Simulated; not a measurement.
# S8Au16, a composed functional: a self-consistent calculation at fixed positions

Program: an electronic-structure code (development build), plane waves with its own PAW datasets. The cell is strained, with displaced atoms. It was generated, and needn't be a real material.

## Input

Lengths are in Å, energies in eV and positions fractional. Keys for the starting density, mixing and convergence are left out.

```yaml
crystal:
  lattice:
    - [4.995795, 4.974084, -4.982779]
    - [-5.025674, 5.059825, 5.038641]
    - [5.01216, 0.012991, 5.012136]
  atoms:
    - { symbol: S, position: [0.998905, 0.014514, 0.997409] }
    - { symbol: S, position: [0.485624, 0.478342, 0.989946] }
    - { symbol: S, position: [0.761713, 0.259938, 0.475974] }
    - { symbol: S, position: [0.259964, 0.743713, 0.501681] }
    - { symbol: S, position: [0.246559, 0.238911, 0.501377] }
    - { symbol: S, position: [0.741308, 0.74824, 0.50191] }
    - { symbol: S, position: [0.492785, 0.008247, 0.988448] }
    - { symbol: S, position: [0.989487, 0.48749, 0.014929] }
    - { symbol: Au, position: [0.13165, 0.119945, 0.245784] }
    - { symbol: Au, position: [0.621769, 0.635898, 0.264892] }
    - { symbol: Au, position: [0.867575, 0.366486, 0.748571] }
    - { symbol: Au, position: [0.366245, 0.876812, 0.748528] }
    - { symbol: Au, position: [0.494338, 0.247525, 0.988473] }
    - { symbol: Au, position: [0.002915, 0.751476, 0.999719] }
    - { symbol: Au, position: [0.742884, 0.995943, 0.485208] }
    - { symbol: Au, position: [0.265461, 0.520138, 0.479473] }
    - { symbol: Au, position: [0.495809, 0.245276, 0.501546] }
    - { symbol: Au, position: [0.979923, 0.744588, 0.485951] }
    - { symbol: Au, position: [0.728128, 0.999206, 0.017792] }
    - { symbol: Au, position: [0.25584, 0.506709, 0.993301] }
    - { symbol: Au, position: [0.125675, 0.11636, 0.757182] }
    - { symbol: Au, position: [0.620506, 0.632232, 0.76787] }
    - { symbol: Au, position: [0.877928, 0.36943, 0.252732] }
    - { symbol: Au, position: [0.393634, 0.884186, 0.260197] }
kpoints:
  mp_grid: { grid: [3, 3, 3], shift: [0.0, 0.0, 0.5] }
magnetization:
  spin_polarized: false
scf:
  occupations: { method: fermi_dirac }
  lower_state_search: "off"
hamiltonian:
  pseudopotentials: { kind: paw }
  xc:
    exchange: { pbe: { weight: 1.0, kappa: 1.196, mu: 0.1703 } }
    correlation: { pbe: { weight: 1.0, beta: 0.064 } }
basis:
  ecutwfc: 420
```

## Result

- Free energy: -216380.9029 eV per cell, -9015.8710 eV per atom (its zero depends on the PAW datasets)
- Energy extrapolated to zero smearing: -216380.9028 eV per cell
- Valence electrons: 352
- k-points at the start of the run: 14
- Spin: not polarised

Electrons near each atom are the smooth valence density's integral over a sphere (radii in Å: S 1.32, Au 1.40). The spheres may overlap, only waves up to 11 Å⁻¹ are summed, and the values aren't ionic charges.

| Atom | Electrons |
|---|---|
| S 1 | 6.29 |
| S 2 | 6.53 |
| S 3 | 6.60 |
| S 4 | 6.54 |
| S 5 | 6.18 |
| S 6 | 6.63 |
| S 7 | 6.60 |
| S 8 | 6.27 |
| Au 9 | 18.22 |
| Au 10 | 18.12 |
| Au 11 | 18.05 |
| Au 12 | 18.24 |
| Au 13 | 18.43 |
| Au 14 | 17.95 |
| Au 15 | 18.11 |
| Au 16 | 18.24 |
| Au 17 | 18.13 |
| Au 18 | 18.09 |
| Au 19 | 18.17 |
| Au 20 | 18.20 |
| Au 21 | 18.29 |
| Au 22 | 18.15 |
| Au 23 | 18.65 |
| Au 24 | 18.10 |

Long-wave Fourier components of the smooth valence density, as the integral over the cell of the density times exp(-iG·r), in electrons:

| h k l | d, Å | Re | Im |
|---|---|---|---|
| 0 1 0 | 8.236 | 4.82 | 2.18 |
| 1 0 0 | 8.143 | -8.00 | 0.41 |
| 0 0 1 | 7.088 | -0.05 | -5.39 |
| 1 -1 0 | 7.086 | -1.56 | 1.73 |
| 0 1 1 | 5.380 | 2.41 | -5.89 |
| 0 1 -1 | 5.364 | -1.48 | -2.68 |
| 1 0 1 | 5.354 | 4.90 | -4.97 |
| 1 0 -1 | 5.338 | -2.78 | -1.54 |
| 1 1 0 | 5.017 | -3.07 | -1.88 |
| 1 -1 1 | 5.011 | 7.55 | 0.39 |
| 1 -1 -1 | 5.011 | -6.89 | -2.15 |
| 1 -2 0 | 4.294 | 5.40 | -8.12 |
| 2 -1 0 | 4.254 | -2.02 | -10.0 |
| 0 2 0 | 4.118 | -2.03 | -5.83 |

This state isn't known to be the ground state.
